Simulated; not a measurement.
# B4V4Ho2, PBE +U: a self-consistent calculation at fixed positions

Program: an electronic-structure code (development build), plane waves with its own PAW datasets. The cell is a known structure type with other elements put in, at an estimated volume. It was generated, and needn't be a real material.

## Input

Lengths are in Å, energies in eV and positions fractional. Keys for the starting density, mixing and convergence are left out.

```yaml
crystal:
  lattice:
    - [3.6941366, 3.6941366, 0.0]
    - [5.5412049, 1.8470683, -4.99175161]
    - [1.8470683, 5.5412049, -4.99175161]
  atoms:
    - { symbol: B, position: [0.25, 0.125, 0.125] }
    - { symbol: B, position: [0.75, 0.625, 0.625] }
    - { symbol: B, position: [0.25, 0.375, 0.375] }
    - { symbol: B, position: [0.75, 0.875, 0.875] }
    - { symbol: V, position: [0.25, 0.0, 0.5] }
    - { symbol: V, position: [0.75, 0.5, 0.0] }
    - { symbol: V, position: [0.25, 0.5, 0.0] }
    - { symbol: V, position: [0.75, 0.0, 0.5] }
    - { symbol: Ho, position: [0.0, 0.0, 0.0] }
    - { symbol: Ho, position: [0.5, 0.5, 0.5] }
kpoints:
  mp_grid: { grid: [5, 4, 4], shift: [0.0, 0.0, 0.0] }
magnetization:
  spin_polarized: true
scf:
  occupations: { method: methfessel_paxton, width: 0.2259 }
hamiltonian:
  pseudopotentials: { kind: paw }
  xc: pbe
  hubbard:
    projectors: all-electron-ortho-atomic
    sites: [{ species: Ho, l: f, u_eff: 4.64 }]
basis:
  ecutwfc: 420
```

## Result

- Free energy: -34913.2361 eV per cell, -3491.3236 eV per atom (its zero depends on the PAW datasets)
- Energy extrapolated to zero smearing: -34913.2354 eV per cell
- Valence electrons: 106
- k-points at the start of the run: 42 (the crystal's symmetry wasn't imposed)
- Spin: collinear
- Total spin moment of the cell: about 8.1 μB

Electrons near each atom are the smooth valence density's integral over a sphere (radii in Å: B 1.15, V 1.40, Ho 1.40). The spheres may overlap, only waves up to 11 Å⁻¹ are summed, and the values aren't ionic charges. The spin moments are the program's own, from other spheres that don't overlap.

| Atom | Electrons | Spin moment, μB |
|---|---|---|
| B 1 | 2.82 | -0.01 |
| B 2 | 2.82 | -0.01 |
| B 3 | 2.82 | -0.01 |
| B 4 | 2.82 | -0.01 |
| V 5 | 12.61 | 0.00 |
| V 6 | 12.61 | 0.00 |
| V 7 | 12.61 | 0.00 |
| V 8 | 12.61 | 0.00 |
| Ho 9 | 18.82 | 4.01 |
| Ho 10 | 18.82 | 4.01 |

Long-wave Fourier components of the smooth valence density, as its integral over the cell times exp(-iG·r), in electrons:

| h k l | d, Å | Re | Im |
|---|---|---|---|
| 0 1 1 | 4.992 | -8.88 | 0.00 |
| 1 0 1 | 3.465 | 24.6 | 0.00 |
| 1 1 2 | 3.465 | 24.6 | 0.00 |
| 1 2 1 | 3.465 | 24.6 | 0.00 |
| 1 1 0 | 3.465 | 24.6 | 0.00 |
| 0 1 -1 | 2.612 | -1.33 | 0.00 |
| 2 2 2 | 2.612 | -1.33 | 0.00 |
| 0 2 2 | 2.496 | 47.5 | 0.00 |
| 1 2 3 | 2.473 | 25.9 | 0.00 |
| 1 0 -1 | 2.473 | 25.9 | 0.00 |
| 1 3 2 | 2.473 | 25.9 | 0.00 |
| 1 -1 0 | 2.473 | 25.9 | 0.00 |
| 0 0 2 | 2.314 | 48.0 | 0.00 |
| 2 1 1 | 2.314 | 48.0 | 0.00 |

This state isn't known to be the ground state. An open f shell has many self-consistent states, and a run often ends in a higher one.
